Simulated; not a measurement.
# Te2Li2K2Ag3IS, PBEsol: a self-consistent calculation at fixed positions

Program: an electronic-structure code (development build), plane waves with its own PAW datasets. The cell is a stack of two films. It was generated, and needn't be a real material.

## Input

Lengths are in Å, energies in eV and positions fractional. Keys for the starting density, mixing and convergence are left out.

```yaml
crystal:
  lattice:
    - [4.965564, 0.001319, -0.002789]
    - [0.001319, 4.952793, 0.004356]
    - [-0.007599, 0.011867, 13.501777]
  atoms:
    - { symbol: Te, position: [0.793404, 0.098288, 0.416192] }
    - { symbol: Te, position: [0.250763, 0.634876, 0.17565] }
    - { symbol: Li, position: [0.285243, 0.085961, 0.283474] }
    - { symbol: Li, position: [0.78542, 0.613367, 0.288229] }
    - { symbol: K, position: [0.759648, 0.111453, 0.099845] }
    - { symbol: K, position: [0.285541, 0.626193, 0.479376] }
    - { symbol: Ag, position: [0.701975, 0.052099, 0.842342] }
    - { symbol: Ag, position: [0.0849, 0.515371, 0.879552] }
    - { symbol: Ag, position: [0.248766, 0.916461, 0.699475] }
    - { symbol: I, position: [0.667732, 0.498301, 0.697769] }
    - { symbol: S, position: [0.240768, 0.008449, 0.900965] }
kpoints:
  mp_grid: { grid: [4, 4, 2], shift: [0.5, 0.0, 0.5] }
magnetization:
  spin_polarized: false
scf:
  occupations: { method: methfessel_paxton, width: 0.0763 }
  lower_state_search: "off"
hamiltonian:
  pseudopotentials: { kind: paw }
  xc: pbesol
total_charge: 1
basis:
  ecutwfc: 420
```

## Result

- Free energy: -48135.1243 eV per cell, -4375.9204 eV per atom (its zero depends on the PAW datasets)
- Energy extrapolated to zero smearing: -48135.1260 eV per cell
- Valence electrons: 135
- k-points at the start of the run: 16
- Spin: not polarised

Electrons near each atom are the smooth valence density's integral over a sphere (radii in Å: Te 1.40, Li 1.40, K 1.40, Ag 1.40, I 1.40, S 1.32). The spheres may overlap, only waves up to 11 Å⁻¹ are summed, and the values aren't ionic charges.

| Atom | Electrons |
|---|---|
| Te 1 | 14.02 |
| Te 2 | 14.07 |
| Li 3 | 2.52 |
| Li 4 | 2.50 |
| K 5 | 7.80 |
| K 6 | 7.82 |
| Ag 7 | 17.94 |
| Ag 8 | 17.86 |
| Ag 9 | 17.79 |
| I 10 | 14.98 |
| S 11 | 5.18 |

Long-wave Fourier components of the smooth valence density, as its integral over the cell times exp(-iG·r), in electrons:

| h k l | d, Å | Re | Im |
|---|---|---|---|
| 0 0 1 | 13.502 | 7.96 | 31.4 |
| 0 0 2 | 6.751 | -26.4 | 16.4 |
| 1 0 0 | 4.966 | 4.98 | -1.78 |
| 0 1 0 | 4.953 | 6.50 | 7.10 |
| 1 0 -1 | 4.662 | 11.2 | -1.91 |
| 1 0 1 | 4.659 | 5.72 | -6.58 |
| 0 1 1 | 4.652 | -4.35 | 2.03 |
| 0 1 -1 | 4.647 | -2.57 | -6.19 |
| 0 0 3 | 4.501 | -20.5 | -13.4 |
| 1 0 -2 | 4.002 | 23.5 | -9.99 |
| 1 0 2 | 3.998 | -8.09 | 19.4 |
| 0 1 2 | 3.997 | 15.7 | 0.73 |
| 0 1 -2 | 3.990 | -14.7 | -20.2 |
| 1 1 0 | 3.508 | 24.0 | 15.3 |

This state isn't known to be the ground state.
